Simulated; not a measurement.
# I2La2O2, a composed functional: a self-consistent calculation at fixed positions

Program: an electronic-structure code (development build), plane waves with its own PAW datasets. The cell is a known structure type with other elements put in, at an estimated volume. It was generated, and needn't be a real material.

## Input

Lengths are in Å, energies in eV and positions fractional. Keys for the starting density, mixing and convergence are left out.

```yaml
crystal:
  lattice:
    - [4.000889, 0.0, 0.0]
    - [0.0, 4.000889, 0.0]
    - [0.0, 0.0, 9.434564]
  atoms:
    - { symbol: I, position: [0.0, 0.5, 0.68] }
    - { symbol: I, position: [0.5, 0.0, 0.32] }
    - { symbol: La, position: [0.0, 0.5, 0.125] }
    - { symbol: La, position: [0.5, 0.0, 0.875] }
    - { symbol: O, position: [0.0, 0.0, 0.0] }
    - { symbol: O, position: [0.5, 0.5, 0.0] }
kpoints:
  mp_grid: { grid: [5, 5, 2], shift: [0.5, 0.5, 0.5] }
magnetization:
  spin_polarized: false
scf:
  occupations: { method: fermi_dirac }
  lower_state_search: "off"
hamiltonian:
  pseudopotentials: { kind: paw }
  xc: { exchange: r2scan, correlation: pbesol }
basis:
  ecutwfc: 500
```

## Result

- Free energy: -28778.4842 eV per cell, -4796.4140 eV per atom (its zero depends on the PAW datasets)
- Energy extrapolated to zero smearing: -28778.4842 eV per cell
- Valence electrons: 68
- k-points at the start of the run: 6
- Spin: not polarised

Electrons near each atom are the smooth valence density's integral over a sphere (radii in Å: I 1.40, La 1.40, O 0.95). The spheres may overlap, only waves up to 11 Å⁻¹ are summed, and the values aren't ionic charges.

| Atom | Electrons |
|---|---|
| I 1 | 15.20 |
| I 2 | 15.20 |
| La 3 | 8.32 |
| La 4 | 8.32 |
| O 5 | 5.82 |
| O 6 | 5.82 |

Long-wave Fourier components of the smooth valence density, as its integral over the cell times exp(-iG·r), in electrons:

| h k l | d, Å | Re | Im |
|---|---|---|---|
| 0 0 1 | 9.435 | 11.8 | 0.00 |
| 0 0 2 | 4.717 | -6.19 | 0.00 |
| 0 1 1 | 3.683 | 0.00 | -13.9 |
| 0 1 -1 | 3.683 | 0.00 | 13.9 |
| 1 0 1 | 3.683 | 0.00 | 13.9 |
| 1 0 -1 | 3.683 | 0.00 | -13.9 |
| 0 0 3 | 3.145 | 23.6 | 0.00 |
| 0 1 2 | 3.051 | 0.00 | 24.2 |
| 0 1 -2 | 3.051 | 0.00 | -24.2 |
| 1 0 2 | 3.051 | 0.00 | -24.2 |
| 1 0 -2 | 3.051 | 0.00 | 24.2 |
| 1 1 0 | 2.829 | -17.6 | 0.00 |
| 1 -1 0 | 2.829 | -17.6 | 0.00 |
| 1 1 1 | 2.710 | 11.6 | 0.00 |

This state isn't known to be the ground state.
